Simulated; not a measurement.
# Sn2Li5, r2SCAN: a self-consistent calculation at fixed positions

Program: an electronic-structure code (development build), plane waves with its own PAW datasets. The cell is strained, with displaced atoms. It was generated, and needn't be a real material.

## Input

Lengths are in Å, energies in eV and positions fractional. Keys for the starting density, mixing and convergence are left out.

```yaml
crystal:
  lattice:
    - [2.532749, 3.973596, 0.050132]
    - [-2.416771, 3.906636, -0.066545]
    - [0.124048, -2.639958, 6.660854]
  atoms:
    - { symbol: Sn, position: [0.074378, 0.062998, 0.20252] }
    - { symbol: Sn, position: [0.885547, 0.94377, 0.78998] }
    - { symbol: Li, position: [0.496244, 0.525194, 0.524973] }
    - { symbol: Li, position: [0.232992, 0.183058, 0.635899] }
    - { symbol: Li, position: [0.775494, 0.807892, 0.377493] }
    - { symbol: Li, position: [0.358712, 0.341179, 0.058715] }
    - { symbol: Li, position: [0.623918, 0.703074, 0.958928] }
kpoints:
  mp_grid: { grid: [4, 5, 3], shift: [0.5, 0.5, 0.0] }
magnetization:
  spin_polarized: false
scf:
  occupations: { method: fermi_dirac }
  lower_state_search: "off"
hamiltonian:
  pseudopotentials: { kind: paw }
  xc: r2scan
basis:
  ecutwfc: 500
```

## Result

- Free energy: -13105.6214 eV per cell, -1872.2316 eV per atom (its zero depends on the PAW datasets)
- Energy extrapolated to zero smearing: -13105.5970 eV per cell
- Valence electrons: 43
- k-points at the start of the run: 30
- Spin: not polarised

Electrons near each atom are the smooth valence density's integral over a sphere (radii in Å: Sn 1.40, Li 1.40). The spheres may overlap, only waves up to 11 Å⁻¹ are summed, and the values aren't ionic charges.

| Atom | Electrons |
|---|---|
| Sn 1 | 12.32 |
| Sn 2 | 12.35 |
| Li 3 | 2.49 |
| Li 4 | 2.67 |
| Li 5 | 2.66 |
| Li 6 | 2.64 |
| Li 7 | 2.67 |

Long-wave Fourier components of the smooth valence density, as its integral over the cell times exp(-iG·r), in electrons:

| h k l | d, Å | Re | Im |
|---|---|---|---|
| 0 0 1 | 6.650 | 5.50 | 0.43 |
| 1 0 0 | 4.182 | 12.5 | 1.95 |
| 0 1 0 | 4.015 | 16.6 | 0.25 |
| 0 1 -1 | 3.879 | 9.63 | -0.78 |
| 1 1 -1 | 3.868 | 14.7 | 1.59 |
| 1 0 -1 | 3.851 | 11.9 | 1.67 |
| 1 1 0 | 3.657 | 7.59 | 0.98 |
| 0 0 2 | 3.325 | -10.7 | -1.66 |
| 1 0 1 | 3.295 | -4.60 | -1.26 |
| 0 1 1 | 3.118 | -0.92 | -0.10 |
| 1 1 -2 | 3.099 | -0.28 | 0.38 |
| 0 1 -2 | 2.935 | -7.44 | 0.73 |
| 1 0 -2 | 2.852 | -4.93 | -0.96 |
| 1 1 1 | 2.796 | -8.28 | -0.84 |

This state isn't known to be the ground state.
